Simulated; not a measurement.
# Bi2O4ClEu, r2SCAN: a self-consistent calculation at fixed positions

Program: an electronic-structure code (development build), plane waves with its own PAW datasets. The cell is strained, with displaced atoms. It was generated, and needn't be a real material.

## Input

Lengths are in Å, energies in eV and positions fractional. Keys for the starting density, mixing and convergence are left out.

```yaml
crystal:
  lattice:
    - [3.812636, 0.075732, -0.051662]
    - [0.075732, 3.893315, -0.018947]
    - [-0.118919, -0.043612, 8.773146]
  atoms:
    - { symbol: Bi, position: [0.50603, 0.500277, 0.748677] }
    - { symbol: Bi, position: [0.491603, 0.470568, 0.28747] }
    - { symbol: O, position: [0.490275, 0.036027, 0.826593] }
    - { symbol: O, position: [0.023341, 0.519946, 0.864301] }
    - { symbol: O, position: [0.483815, 0.955648, 0.163069] }
    - { symbol: O, position: [0.034615, 0.458601, 0.138472] }
    - { symbol: Cl, position: [0.021483, 0.999802, 0.512038] }
    - { symbol: Eu, position: [0.028991, 0.942068, 0.001819] }
kpoints:
  mp_grid: { grid: [5, 5, 2], shift: [0.5, 0.0, 0.5] }
magnetization:
  spin_polarized: false
scf:
  occupations: { method: fermi_dirac }
  lower_state_search: standard
hamiltonian:
  pseudopotentials: { kind: paw }
  xc: r2scan
basis:
  ecutwfc: 500
```

## Result

- Free energy: -36957.5297 eV per cell, -4619.6912 eV per atom (its zero depends on the PAW datasets)
- Energy extrapolated to zero smearing: -36957.5269 eV per cell
- Valence electrons: 78
- k-points at the start of the run: 25
- Spin: not polarised

Electrons near each atom are the smooth valence density's integral over a sphere (radii in Å: Bi 1.40, O 0.95, Cl 1.28, Eu 1.40). The spheres may overlap, only waves up to 11 Å⁻¹ are summed, and the values aren't ionic charges.

| Atom | Electrons |
|---|---|
| Bi 1 | 13.06 |
| Bi 2 | 12.68 |
| O 3 | 5.86 |
| O 4 | 5.87 |
| O 5 | 5.75 |
| O 6 | 5.75 |
| Cl 7 | 6.21 |
| Eu 8 | 15.05 |

Long-wave Fourier components of the smooth valence density, as the integral over the cell of the density times exp(-iG·r), in electrons:

| h k l | d, Å | Re | Im |
|---|---|---|---|
| 0 0 1 | 8.771 | 19.1 | 0.81 |
| 0 0 2 | 4.385 | -9.54 | 3.12 |
| 0 1 0 | 3.891 | -3.76 | 1.99 |
| 1 0 0 | 3.809 | -3.40 | -5.52 |
| 0 1 -1 | 3.569 | 7.59 | 4.12 |
| 0 1 1 | 3.545 | 5.71 | 4.03 |
| 1 0 -1 | 3.529 | 11.6 | -2.62 |
| 1 0 1 | 3.460 | 9.06 | -3.17 |
| 0 1 -2 | 2.924 | 22.3 | 8.96 |
| 0 0 3 | 2.924 | -5.21 | -2.13 |
| 1 0 -2 | 2.915 | 30.6 | 2.12 |
| 0 1 2 | 2.897 | 24.1 | 0.35 |
| 1 0 2 | 2.838 | 28.9 | -4.96 |
| 1 1 0 | 2.777 | 9.28 | 2.65 |

This state isn't known to be the ground state. Spin polarisation was switched off, and a magnetic state may lie much lower.
